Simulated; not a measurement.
# LaRbO8ReSr2Zn, a composed functional: a self-consistent calculation at fixed positions

Program: an electronic-structure code (development build), plane waves with its own PAW datasets. The cell is a stack of two films. It was generated, and needn't be a real material.

## Input

Lengths are in Å, energies in eV and positions fractional. Keys for the starting density, mixing and convergence are left out.

```yaml
crystal:
  lattice:
    - [6.317981, 0.03572, -0.138368]
    - [-2.607408, -5.640659, -0.115823]
    - [-0.157941, 0.208736, 6.818361]
  atoms:
    - { symbol: La, position: [0.392133, 0.047285, 0.173659] }
    - { symbol: Rb, position: [0.893368, 0.543359, 0.173531] }
    - { symbol: O, position: [0.116105, 0.200664, 0.169803] }
    - { symbol: O, position: [0.690368, 0.897317, 0.162542] }
    - { symbol: Re, position: [0.100398, 0.274099, 0.854602] }
    - { symbol: O, position: [0.417442, 0.433523, 0.744173] }
    - { symbol: O, position: [0.122171, 0.804453, 0.477975] }
    - { symbol: O, position: [0.929186, 0.963607, 0.711809] }
    - { symbol: O, position: [0.969308, 0.480315, 0.751803] }
    - { symbol: O, position: [0.638243, 0.262867, 0.48492] }
    - { symbol: O, position: [0.555532, 0.727665, 0.444194] }
    - { symbol: Sr, position: [0.103895, 0.277894, 0.463358] }
    - { symbol: Sr, position: [0.429915, 0.93927, 0.735899] }
    - { symbol: Zn, position: [0.7709, 0.618089, 0.60417] }
kpoints:
  mp_grid: { grid: [3, 3, 3], shift: [0.5, 0.5, 0.0] }
magnetization:
  spin_polarized: true
scf:
  occupations: { method: fermi_dirac, width: 0.108 }
hamiltonian:
  pseudopotentials: { kind: paw }
  xc: { exchange: pbe, correlation: lyp }
basis:
  ecutwfc: 420
```

## Result

- Free energy: -35316.1301 eV per cell, -2522.5807 eV per atom (its zero depends on the PAW datasets)
- Energy extrapolated to zero smearing: -35316.0351 eV per cell
- Valence electrons: 115
- k-points at the start of the run: 14
- Spin: collinear
- Total spin moment of the cell: about 0.9 μB

Electrons near each atom are the smooth valence density's integral over a sphere (radii in Å: La 1.40, Rb 1.40, O 0.95, Re 1.40, Sr 1.40, Zn 1.40). The spheres may overlap, only waves up to 11 Å⁻¹ are summed, and the values aren't ionic charges. The spin moments are the program's own, from other spheres that don't overlap.

| Atom | Electrons | Spin moment, μB |
|---|---|---|
| La 1 | 8.27 | 0.02 |
| Rb 2 | 7.54 | 0.01 |
| O 3 | 5.67 | 0.05 |
| O 4 | 5.40 | -0.36 |
| Re 5 | 13.78 | 0.72 |
| O 6 | 5.55 | 0.14 |
| O 7 | 5.56 | -0.03 |
| O 8 | 5.61 | 0.10 |
| O 9 | 5.64 | 0.10 |
| O 10 | 5.55 | -0.02 |
| O 11 | 5.41 | -0.47 |
| Sr 12 | 8.32 | 0.01 |
| Sr 13 | 8.06 | 0.00 |
| Zn 14 | 11.44 | -0.01 |

Long-wave Fourier components of the smooth valence density, as its integral over the cell times exp(-iG·r), in electrons:

| h k l | d, Å | Re | Im |
|---|---|---|---|
| 0 0 1 | 6.804 | -15.0 | 12.5 |
| 1 0 0 | 5.710 | 12.6 | -0.63 |
| 0 1 0 | 5.618 | -1.37 | -8.33 |
| 1 -1 0 | 5.288 | 7.49 | 2.11 |
| 1 0 -1 | 4.525 | 2.11 | -15.2 |
| 0 1 -1 | 4.469 | 4.49 | -1.51 |
| 1 0 1 | 4.237 | 5.70 | -3.24 |
| 0 1 1 | 4.207 | 8.84 | -21.2 |
| 1 -1 -1 | 4.183 | 1.96 | 4.07 |
| 1 -1 1 | 4.167 | -5.14 | 15.9 |
| 0 0 2 | 3.402 | -11.3 | -11.9 |
| 1 1 0 | 3.353 | -26.2 | -19.4 |
| 2 -1 0 | 3.144 | 16.0 | 4.29 |
| 1 1 -1 | 3.103 | -9.86 | -1.68 |

This state isn't known to be the ground state.
